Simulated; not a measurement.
# Ru4As8, PBE: a self-consistent calculation at fixed positions

Program: an electronic-structure code (development build), plane waves with its own PAW datasets. The cell is a known structure type with other elements put in, then strained and with its atoms displaced. It was generated, and needn't be a real material.

## Input

Lengths are in Å, energies in eV and positions fractional. Keys for the starting density, mixing and convergence are left out.

```yaml
crystal:
  lattice:
    - [5.872377, 0.000355, 0.024459]
    - [0.000353, 5.860633, 0.038941]
    - [-2.613197, 0.03525, 5.407942]
  atoms:
    - { symbol: Ru, position: [0.273101, 0.001253, 0.290111] }
    - { symbol: Ru, position: [0.725553, 0.500635, 0.215315] }
    - { symbol: Ru, position: [0.726118, 0.998285, 0.709824] }
    - { symbol: Ru, position: [0.268464, 0.501211, 0.778028] }
    - { symbol: As, position: [0.340611, 0.364732, 0.172639] }
    - { symbol: As, position: [0.667835, 0.862108, 0.332398] }
    - { symbol: As, position: [0.659152, 0.631106, 0.820081] }
    - { symbol: As, position: [0.340438, 0.133713, 0.678507] }
    - { symbol: As, position: [0.146613, 0.638689, 0.363166] }
    - { symbol: As, position: [0.849606, 0.132954, 0.132819] }
    - { symbol: As, position: [0.847626, 0.365641, 0.641372] }
    - { symbol: As, position: [0.15913, 0.86855, 0.869572] }
kpoints:
  mp_grid: { grid: [4, 3, 4], shift: [0.5, 0.0, 0.0] }
magnetization:
  spin_polarized: false
scf:
  occupations: { method: fermi_dirac }
  lower_state_search: "off"
hamiltonian:
  pseudopotentials: { kind: paw }
  xc: pbe
basis:
  ecutwfc: 420
```

## Result

- Free energy: -62364.6527 eV per cell, -5197.0544 eV per atom (its zero depends on the PAW datasets)
- Energy extrapolated to zero smearing: -62364.5318 eV per cell
- Valence electrons: 184
- k-points at the start of the run: 24
- Spin: not polarised

Electrons near each atom are the smooth valence density's integral over a sphere (radii in Å: Ru 1.40, As 1.40). The spheres may overlap, only waves up to 11 Å⁻¹ are summed, and the values aren't ionic charges.

| Atom | Electrons |
|---|---|
| Ru 1 | 15.87 |
| Ru 2 | 15.85 |
| Ru 3 | 15.89 |
| Ru 4 | 15.86 |
| As 5 | 14.60 |
| As 6 | 14.64 |
| As 7 | 14.63 |
| As 8 | 14.65 |
| As 9 | 14.47 |
| As 10 | 14.43 |
| As 11 | 14.48 |
| As 12 | 14.44 |

Long-wave Fourier components of the smooth valence density, as its integral over the cell times exp(-iG·r), in electrons:

| h k l | d, Å | Re | Im |
|---|---|---|---|
| 0 1 0 | 5.860 | 0.23 | 0.35 |
| 0 0 1 | 5.418 | -1.01 | 0.91 |
| 1 0 0 | 5.298 | -5.08 | 0.13 |
| 1 0 -1 | 5.023 | 0.08 | 0.03 |
| 0 1 1 | 4.005 | -3.65 | -1.68 |
| 0 1 -1 | 3.953 | -4.91 | -0.96 |
| 1 1 0 | 3.942 | -1.27 | -0.48 |
| 1 -1 0 | 3.919 | 1.41 | -1.09 |
| 1 -1 -1 | 3.826 | 23.6 | 0.89 |
| 1 1 -1 | 3.801 | 23.2 | -0.45 |
| 1 0 1 | 3.166 | 0.36 | -1.82 |
| 1 0 -2 | 2.991 | -7.24 | -0.57 |
| 2 0 -1 | 2.930 | 0.46 | 1.88 |
| 0 2 0 | 2.930 | 28.5 | -0.20 |

This state isn't known to be the ground state.
